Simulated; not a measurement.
# Ti2In2Au4, PBE: a self-consistent calculation at fixed positions

Program: an electronic-structure code (development build), plane waves with its own PAW datasets. The cell is strained, with displaced atoms. It was generated, and needn't be a real material.

## Input

Lengths are in Å, energies in eV and positions fractional. Keys for the starting density, mixing and convergence are left out.

```yaml
crystal:
  lattice:
    - [-3.283327, 0.039483, 3.315396]
    - [3.24923, -0.003408, 3.281299]
    - [-0.042891, 6.637174, 0.036075]
  atoms:
    - { symbol: Ti, position: [0.995256, 0.015315, 0.512671] }
    - { symbol: Ti, position: [0.482295, 0.496912, 0.008035] }
    - { symbol: In, position: [0.015464, 0.986015, 0.995688] }
    - { symbol: In, position: [0.493905, 0.491892, 0.500972] }
    - { symbol: Au, position: [0.008159, 0.480212, 0.252205] }
    - { symbol: Au, position: [0.508728, 0.977273, 0.762037] }
    - { symbol: Au, position: [0.987018, 0.484563, 0.750566] }
    - { symbol: Au, position: [0.47642, 0.010223, 0.271478] }
kpoints:
  mp_grid: { grid: [4, 4, 3], shift: [0.0, 0.0, 0.0] }
magnetization:
  spin_polarized: false
scf:
  occupations: { method: fermi_dirac }
  lower_state_search: "off"
hamiltonian:
  pseudopotentials: { kind: paw }
  xc: pbe
basis:
  ecutwfc: 420
```

## Result

- Free energy: -68794.4407 eV per cell, -8599.3051 eV per atom (its zero depends on the PAW datasets)
- Energy extrapolated to zero smearing: -68794.3664 eV per cell
- Valence electrons: 126
- k-points at the start of the run: 26
- Spin: not polarised

Electrons near each atom are the smooth valence density's integral over a sphere (radii in Å: Ti 1.40, In 1.40, Au 1.40). The spheres may overlap, only waves up to 11 Å⁻¹ are summed, and the values aren't ionic charges.

| Atom | Electrons |
|---|---|
| Ti 1 | 10.79 |
| Ti 2 | 10.74 |
| In 3 | 11.60 |
| In 4 | 11.62 |
| Au 5 | 17.97 |
| Au 6 | 17.99 |
| Au 7 | 17.99 |
| Au 8 | 17.98 |

Long-wave Fourier components of the smooth valence density, as its integral over the cell times exp(-iG·r), in electrons:

| h k l | d, Å | Re | Im |
|---|---|---|---|
| 0 0 1 | 6.636 | -1.17 | 0.79 |
| 1 0 0 | 4.665 | 0.14 | -3.10 |
| 0 1 0 | 4.618 | -0.06 | -2.91 |
| 1 0 1 | 3.847 | -3.02 | -0.34 |
| 0 1 -1 | 3.793 | 3.51 | 0.99 |
| 0 1 1 | 3.788 | -2.87 | 3.44 |
| 1 0 -1 | 3.787 | 6.33 | -2.44 |
| 0 0 2 | 3.318 | -18.4 | 4.07 |
| 1 1 0 | 3.298 | -18.5 | -4.22 |
| 1 -1 0 | 3.266 | -18.1 | 2.34 |
| 1 1 1 | 2.966 | 2.15 | 1.31 |
| 1 -1 1 | 2.946 | -2.16 | -0.87 |
| 1 1 -1 | 2.941 | -0.56 | 0.20 |
| 1 -1 -1 | 2.915 | 3.50 | -1.20 |

This state isn't known to be the ground state.
